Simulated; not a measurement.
# Bi2O2Co2, PBE +U: a self-consistent calculation at fixed positions

Program: an electronic-structure code (development build), plane waves with its own PAW datasets. The cell is a known structure type with other elements put in, then strained and with its atoms displaced. It was generated, and needn't be a real material.

## Input

Lengths are in Å, energies in eV and positions fractional. Keys for the starting density, mixing and convergence are left out.

```yaml
crystal:
  lattice:
    - [3.544424, -0.00644, 0.012866]
    - [-0.00644, 3.435597, -0.005631]
    - [0.026617, -0.01165, 7.420528]
  atoms:
    - { symbol: Bi, position: [0.973402, 0.458324, 0.165517] }
    - { symbol: Bi, position: [0.453297, 0.001364, 0.847445] }
    - { symbol: O, position: [0.026078, 0.021939, 0.995472] }
    - { symbol: O, position: [0.493023, 0.550961, 0.012943] }
    - { symbol: Co, position: [0.030397, 0.515782, 0.653636], spin: 3.0 }
    - { symbol: Co, position: [0.483813, 0.037741, 0.356833], spin: -3.0 }
kpoints:
  mp_grid: { grid: [5, 5, 3], shift: [0.0, 0.5, 0.0] }
magnetization:
  spin_polarized: true
scf:
  occupations: { method: gaussian, width: 0.0104 }
hamiltonian:
  pseudopotentials: { kind: paw }
  xc: pbe
  hubbard: { projectors: atomic, sites: [{ species: Co, l: d, u_eff: 6.56 }] }
basis:
  ecutwfc: 420
```

## Result

- Free energy: -36166.6431 eV per cell, -6027.7738 eV per atom (its zero depends on the PAW datasets)
- Energy extrapolated to zero smearing: -36166.6431 eV per cell
- Valence electrons: 76
- k-points at the start of the run: 38
- Spin: collinear
- Total spin moment of the cell: about -0.1 μB

Electrons near each atom are the smooth valence density's integral over a sphere (radii in Å: Bi 1.40, O 0.95, Co 1.39). The spheres may overlap, only waves up to 11 Å⁻¹ are summed, and the values aren't ionic charges. The spin moments are the program's own, from other spheres that don't overlap.

| Atom | Electrons | Spin moment, μB |
|---|---|---|
| Bi 1 | 13.30 | 0.00 |
| Bi 2 | 13.54 | 0.00 |
| O 3 | 6.02 | 0.00 |
| O 4 | 5.93 | -0.01 |
| Co 5 | 16.23 | 1.94 |
| Co 6 | 16.23 | -1.95 |

Long-wave Fourier components of the smooth valence density, as its integral over the cell times exp(-iG·r), in electrons:

| h k l | d, Å | Re | Im |
|---|---|---|---|
| 0 0 1 | 7.420 | 6.50 | -0.25 |
| 0 0 2 | 3.710 | -6.28 | 0.66 |
| 1 0 0 | 3.544 | 0.02 | -6.07 |
| 0 1 0 | 3.436 | 0.21 | -3.35 |
| 1 0 1 | 3.207 | 4.49 | 7.94 |
| 1 0 -1 | 3.189 | -3.87 | -6.78 |
| 0 1 -1 | 3.121 | 5.45 | 7.09 |
| 0 1 1 | 3.114 | -4.61 | -5.40 |
| 1 0 2 | 2.572 | -0.62 | -32.2 |
| 1 0 -2 | 2.554 | -4.11 | 32.7 |
| 0 1 -2 | 2.525 | -0.05 | -32.0 |
| 0 1 2 | 2.517 | 5.13 | 35.4 |
| 0 0 3 | 2.474 | 16.6 | -1.20 |
| 1 -1 0 | 2.471 | -26.4 | -2.69 |

This state isn't known to be the ground state.
